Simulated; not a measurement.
# Si2LuIr2, r2SCAN: a self-consistent calculation at fixed positions

Program: an electronic-structure code (development build), plane waves with its own PAW datasets. The cell is a known structure type with other elements put in, then strained and with its atoms displaced. It was generated, and needn't be a real material.

## Input

Lengths are in Å, energies in eV and positions fractional. Keys for the starting density, mixing and convergence are left out.

```yaml
crystal:
  lattice:
    - [0.00164, 4.171166, 0.0018]
    - [4.170286, 0.00164, 0.000612]
    - [2.085234, 2.084258, -4.967924]
  atoms:
    - { symbol: Si, position: [0.368726, 0.380926, 0.245456] }
    - { symbol: Si, position: [0.631176, 0.638065, 0.737572] }
    - { symbol: Lu, position: [0.998264, 0.947357, 0.981854] }
    - { symbol: Ir, position: [0.294431, 0.763439, 0.525227] }
    - { symbol: Ir, position: [0.735296, 0.225303, 0.514358] }
kpoints:
  mp_grid: { grid: [5, 5, 4], shift: [0.0, 0.0, 0.5] }
magnetization:
  spin_polarized: false
scf:
  occupations: { method: fermi_dirac }
  lower_state_search: "off"
hamiltonian:
  pseudopotentials: { kind: paw }
  xc: r2scan
basis:
  ecutwfc: 500
```

## Result

- Free energy: -39923.3742 eV per cell, -7984.6748 eV per atom (its zero depends on the PAW datasets)
- Energy extrapolated to zero smearing: -39923.3376 eV per cell
- Valence electrons: 67
- k-points at the start of the run: 50
- Spin: not polarised

Electrons near each atom are the smooth valence density's integral over a sphere (radii in Å: Si 1.40, Lu 1.40, Ir 1.40). The spheres may overlap, only waves up to 11 Å⁻¹ are summed, and the values aren't ionic charges.

| Atom | Electrons |
|---|---|
| Si 1 | 3.69 |
| Si 2 | 4.38 |
| Lu 3 | 22.78 |
| Ir 4 | 16.36 |
| Ir 5 | 16.29 |

Long-wave Fourier components of the smooth valence density, as its integral over the cell times exp(-iG·r), in electrons:

| h k l | d, Å | Re | Im |
|---|---|---|---|
| 0 0 1 | 4.969 | -6.51 | 5.90 |
| 1 0 0 | 3.847 | 12.4 | 0.65 |
| 0 1 0 | 3.846 | 18.7 | 6.61 |
| 0 1 1 | 3.845 | 11.1 | 8.74 |
| 1 0 1 | 3.845 | 21.8 | 1.12 |
| 1 1 1 | 2.950 | -1.01 | 10.9 |
| 1 -1 0 | 2.948 | -1.37 | -2.64 |
| 1 0 -1 | 2.595 | 19.0 | -1.56 |
| 0 1 -1 | 2.594 | 14.7 | 3.01 |
| 0 1 2 | 2.594 | 17.2 | 7.66 |
| 1 0 2 | 2.593 | 12.0 | 5.29 |
| 1 1 0 | 2.538 | 30.1 | 4.20 |
| 1 1 2 | 2.536 | 27.5 | 3.62 |
| 1 -1 -1 | 2.536 | 30.4 | -6.57 |

This state isn't known to be the ground state.
